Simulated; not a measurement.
# W2Eu2S8, PBE: a self-consistent calculation at fixed positions

Program: an electronic-structure code (development build), plane waves with its own PAW datasets. The cell is a known structure type with other elements put in, then strained and with its atoms displaced. It was generated, and needn't be a real material.

## Input

Lengths are in Å, energies in eV and positions fractional. Keys for the starting density, mixing and convergence are left out.

```yaml
crystal:
  lattice:
    - [0.100939, 6.663885, 0.106707]
    - [6.513052, 0.100939, -0.135366]
    - [3.456367, 3.264664, -7.246735]
  atoms:
    - { symbol: W, position: [0.370264, 0.118678, 0.751618] }
    - { symbol: W, position: [0.614497, 0.874914, 0.253561] }
    - { symbol: Eu, position: [0.874086, 0.625379, 0.75967] }
    - { symbol: Eu, position: [0.132091, 0.387643, 0.23873] }
    - { symbol: S, position: [0.210868, 0.339451, 0.590929] }
    - { symbol: S, position: [0.849656, 0.20393, 0.079373] }
    - { symbol: S, position: [0.697581, 0.068669, 0.590259] }
    - { symbol: S, position: [0.580103, 0.729556, 0.081146] }
    - { symbol: S, position: [0.774296, 0.658961, 0.406863] }
    - { symbol: S, position: [0.153309, 0.807274, 0.918937] }
    - { symbol: S, position: [0.306016, 0.94304, 0.409753] }
    - { symbol: S, position: [0.418956, 0.266867, 0.929238] }
kpoints:
  mp_grid: { grid: [3, 3, 3], shift: [0.0, 0.0, 0.0] }
magnetization:
  spin_polarized: false
scf:
  occupations: { method: fermi_dirac }
  lower_state_search: "off"
hamiltonian:
  pseudopotentials: { kind: paw }
  xc: pbe
basis:
  ecutwfc: 420
```

## Result

- Free energy: -45515.6913 eV per cell, -3792.9743 eV per atom (its zero depends on the PAW datasets)
- Energy extrapolated to zero smearing: -45514.7286 eV per cell
- Valence electrons: 110
- k-points at the start of the run: 14
- Spin: not polarised

Electrons near each atom are the smooth valence density's integral over a sphere (radii in Å: W 1.40, Eu 1.40, S 1.32). The spheres may overlap, only waves up to 11 Å⁻¹ are summed, and the values aren't ionic charges.

| Atom | Electrons |
|---|---|
| W 1 | 13.00 |
| W 2 | 13.08 |
| Eu 3 | 14.61 |
| Eu 4 | 14.61 |
| S 5 | 5.55 |
| S 6 | 5.41 |
| S 7 | 5.42 |
| S 8 | 5.49 |
| S 9 | 5.61 |
| S 10 | 5.57 |
| S 11 | 5.50 |
| S 12 | 5.38 |

Long-wave Fourier components of the smooth valence density, as its integral over the cell times exp(-iG·r), in electrons:

| h k l | d, Å | Re | Im |
|---|---|---|---|
| 0 0 1 | 7.225 | 2.74 | -0.31 |
| 1 0 0 | 6.125 | -1.56 | -1.11 |
| 0 1 1 | 6.029 | 0.52 | 1.05 |
| 1 0 1 | 5.973 | 1.95 | 1.13 |
| 0 1 0 | 5.841 | 1.81 | 0.63 |
| 1 1 1 | 4.729 | -0.46 | 0.42 |
| 1 -1 0 | 4.582 | -0.72 | -0.05 |
| 1 1 2 | 3.970 | 43.3 | -0.56 |
| 1 0 -1 | 3.966 | -0.75 | -1.83 |
| 1 -1 -1 | 3.965 | -42.1 | -1.20 |
| 0 1 2 | 3.952 | -4.85 | -0.66 |
| 1 1 0 | 3.944 | -44.0 | -0.63 |
| 1 0 2 | 3.842 | 0.75 | -0.03 |
| 0 1 -1 | 3.795 | -4.14 | -1.30 |

This state isn't known to be the ground state.
